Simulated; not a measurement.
# GeMn, a composed functional: a self-consistent calculation at fixed positions

Program: an electronic-structure code (development build), plane waves with its own PAW datasets. The system is an isolated atom, molecule or cluster in a periodic box.

## Input

Lengths are in Å, energies in eV and positions fractional. Keys for the starting density, mixing and convergence are left out.

```yaml
crystal:
  lattice:
    - [13.052078, 0.0, 0.0]
    - [0.0, 10.342048, 0.0]
    - [0.0, 0.0, 12.941378]
  atoms:
    - { symbol: Ge, position: [0.732842, 0.58468, 0.945336] }
    - { symbol: Mn, position: [0.623881, 0.412013, 0.144855] }
kpoints:
  mp_grid: { grid: [1, 1, 1], shift: [0.0, 0.0, 0.0] }
magnetization:
  spin_polarized: false
scf:
  occupations: { method: fermi_dirac }
  lower_state_search: "off"
hamiltonian:
  pseudopotentials: { kind: paw }
  xc: { exchange: { b88: 0.29, rpbe: 0.71 }, correlation: lyp }
basis:
  ecutwfc: 420
```

## Result

- Free energy: -8198.1431 eV per cell, -4099.0715 eV per atom (its zero depends on the PAW datasets)
- Energy extrapolated to zero smearing: -8197.7768 eV per cell
- Valence electrons: 29
- k-points at the start of the run: 1
- Spin: not polarised

Electrons near each atom are the smooth valence density's integral over a sphere (radii in Å: Ge 1.40, Mn 1.40). The spheres may overlap, only waves up to 11 Å⁻¹ are summed, and the values aren't ionic charges.

| Atom | Electrons |
|---|---|
| Ge 1 | 12.27 |
| Mn 2 | 13.69 |

Long-wave Fourier components of the smooth valence density, as its integral over the cell times exp(-iG·r), in electrons:

| h k l | d, Å | Re | Im |
|---|---|---|---|
| 1 0 0 | 13.052 | -11.9 | 23.8 |
| 0 0 1 | 12.941 | 21.8 | -6.96 |
| 0 1 0 | 10.342 | -23.8 | -0.75 |
| 1 0 1 | 9.190 | -4.11 | 26.1 |
| 1 0 -1 | 9.190 | -11.1 | 11.1 |
| 1 1 0 | 8.106 | 8.36 | -15.1 |
| 1 -1 0 | 8.106 | 11.1 | -24.1 |
| 0 1 1 | 8.079 | -26.0 | 7.35 |
| 0 1 -1 | 8.079 | -10.0 | -4.02 |
| 1 1 1 | 6.870 | 4.74 | -25.1 |
| 1 1 -1 | 6.870 | 1.99 | -0.57 |
| 1 -1 1 | 6.870 | 2.09 | -17.9 |
| 1 -1 -1 | 6.870 | 16.2 | -17.8 |
| 2 0 0 | 6.526 | -12.2 | -16.3 |

This state isn't known to be the ground state.
